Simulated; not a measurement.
# Cd2Si2O8Ag4, PBE: a self-consistent calculation at fixed positions

Program: an electronic-structure code (development build), plane waves with its own PAW datasets. The cell is disordered. It was generated, and needn't be a real material.

## Input

Lengths are in Å, energies in eV and positions fractional. Keys for the starting density, mixing and convergence are left out.

```yaml
crystal:
  lattice:
    - [6.22468, -0.683582, -0.817904]
    - [-0.941198, 7.453921, -1.509454]
    - [0.005865, 0.112669, 5.656518]
  atoms:
    - { symbol: Cd, position: [0.681117, 0.517334, 0.283162] }
    - { symbol: Cd, position: [0.47228, 0.844768, 0.317179] }
    - { symbol: Si, position: [0.103529, 0.415358, 0.373763] }
    - { symbol: Si, position: [0.315309, 0.213386, 0.11291] }
    - { symbol: O, position: [0.936224, 0.041369, 0.677211] }
    - { symbol: O, position: [0.05105, 0.699888, 0.513371] }
    - { symbol: Ag, position: [0.745022, 0.161361, 0.008366] }
    - { symbol: Ag, position: [0.022281, 0.938654, 0.262925] }
    - { symbol: O, position: [0.588438, 0.186637, 0.401867] }
    - { symbol: O, position: [0.93187, 0.300162, 0.69454] }
    - { symbol: Ag, position: [0.711037, 0.760456, 0.779117] }
    - { symbol: Ag, position: [0.30305, 0.50734, 0.874407] }
    - { symbol: O, position: [0.110747, 0.764411, 0.872296] }
    - { symbol: O, position: [0.253844, 0.059792, 0.715447] }
    - { symbol: O, position: [0.337367, 0.256926, 0.534503] }
    - { symbol: O, position: [0.40584, 0.907711, 0.888985] }
kpoints:
  mp_grid: { grid: [3, 3, 4], shift: [0.0, 0.5, 0.5] }
magnetization:
  spin_polarized: false
scf:
  occupations: { method: fermi_dirac }
  lower_state_search: "off"
hamiltonian:
  pseudopotentials: { kind: paw }
  xc: pbe
basis:
  ecutwfc: 420
```

## Result

- Free energy: -52653.6894 eV per cell, -3290.8556 eV per atom (its zero depends on the PAW datasets)
- Energy extrapolated to zero smearing: -52653.5154 eV per cell
- Valence electrons: 172
- k-points at the start of the run: 18
- Spin: not polarised

Electrons near each atom are the smooth valence density's integral over a sphere (radii in Å: Cd 1.40, Si 1.40, O 0.95, Ag 1.40). The spheres may overlap, only waves up to 11 Å⁻¹ are summed, and the values aren't ionic charges.

| Atom | Electrons |
|---|---|
| Cd 1 | 18.57 |
| Cd 2 | 18.47 |
| Si 3 | 2.80 |
| Si 4 | 2.88 |
| O 5 | 5.26 |
| O 6 | 5.34 |
| Ag 7 | 17.83 |
| Ag 8 | 17.82 |
| O 9 | 5.33 |
| O 10 | 5.28 |
| Ag 11 | 17.82 |
| Ag 12 | 17.84 |
| O 13 | 5.27 |
| O 14 | 5.24 |
| O 15 | 5.33 |
| O 16 | 5.31 |

Long-wave Fourier components of the smooth valence density, as its integral over the cell times exp(-iG·r), in electrons:

| h k l | d, Å | Re | Im |
|---|---|---|---|
| 0 1 0 | 7.340 | 13.7 | 16.9 |
| 1 0 0 | 6.094 | -9.88 | 12.5 |
| 0 0 1 | 5.484 | 6.56 | -4.44 |
| 1 -1 0 | 5.328 | 9.23 | 6.79 |
| 0 1 -1 | 4.916 | -2.59 | 2.29 |
| 1 0 -1 | 4.479 | -14.8 | -5.07 |
| 1 1 0 | 4.235 | 14.8 | -2.73 |
| 0 1 1 | 4.008 | 0.10 | -10.7 |
| 1 1 -1 | 3.828 | 35.0 | 34.1 |
| 1 -1 1 | 3.825 | -31.5 | 25.2 |
| 1 -1 -1 | 3.819 | 14.4 | 13.2 |
| 1 0 1 | 3.766 | 9.59 | 12.8 |
| 0 2 0 | 3.670 | 1.13 | 5.74 |
| 1 -2 0 | 3.521 | -11.1 | -14.0 |

This state isn't known to be the ground state.
